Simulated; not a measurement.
# YbBiAu, PBE with spin-orbit coupling: a self-consistent calculation at fixed positions

Program: an electronic-structure code (development build), plane waves with its own PAW datasets. The cell is strained, with displaced atoms. It was generated, and needn't be a real material.

## Input

Lengths are in Å, energies in eV and positions fractional. Keys for the starting density, mixing and convergence are left out.

```yaml
crystal:
  lattice:
    - [0.000978, 3.288279, 3.292233]
    - [3.290948, -0.000389, 3.2936]
    - [3.291497, 3.290195, -0.000938]
  atoms:
    - { symbol: Yb, position: [0.230049, 0.275898, 0.23346], spin: 1, spin_axis: [0.70725, 0.70697, -0.0002] }
    - { symbol: Bi, position: [0.499434, 0.505472, 0.457211] }
    - { symbol: Au, position: [0.001087, 0.981382, 0.041813] }
kpoints:
  mp_grid: { grid: [5, 5, 5], shift: [0.0, 0.0, 0.0] }
magnetization:
  noncollinear: true
  spin_orbit: true
scf:
  occupations: { method: fermi_dirac }
hamiltonian:
  pseudopotentials: { kind: paw_fr }
  xc: pbe
basis:
  ecutwfc: 420
```

## Result

- Free energy: -39436.2682 eV per cell, -13145.4227 eV per atom (its zero depends on the PAW datasets)
- Energy extrapolated to zero smearing: -39436.1941 eV per cell
- Valence electrons: 58
- k-points at the start of the run: 125
- Spin: spinor wavefunctions, with every site's spin moment under 0.01 μB

Electrons near each atom are the smooth valence density's integral over a sphere (radii in Å: Yb 1.40, Bi 1.40, Au 1.40). The spheres may overlap, only waves up to 11 Å⁻¹ are summed, and the values aren't ionic charges.

| Atom | Electrons |
|---|---|
| Yb 1 | 22.38 |
| Bi 2 | 13.15 |
| Au 3 | 17.95 |

Long-wave Fourier components of the smooth valence density, as its integral over the cell times exp(-iG·r), in electrons:

| h k l | d, Å | Re | Im |
|---|---|---|---|
| 0 0 1 | 3.802 | 5.86 | -24.6 |
| 0 1 0 | 3.801 | 0.96 | -16.3 |
| 1 1 1 | 3.800 | 2.97 | 14.0 |
| 1 0 0 | 3.799 | 6.38 | -18.5 |
| 1 1 0 | 3.293 | 3.97 | 1.77 |
| 0 1 1 | 3.291 | 3.70 | 1.22 |
| 1 0 1 | 3.289 | 3.71 | -4.98 |
| 0 1 -1 | 2.328 | 26.9 | -2.03 |
| 1 2 1 | 2.328 | 28.0 | -0.48 |
| 1 0 -1 | 2.328 | 27.7 | 1.05 |
| 1 1 2 | 2.327 | 26.5 | 1.50 |
| 2 1 1 | 2.327 | 27.6 | 2.55 |
| 1 -1 0 | 2.326 | 27.5 | 3.00 |
| 1 1 -1 | 1.986 | 0.71 | -7.84 |

This state isn't known to be the ground state.
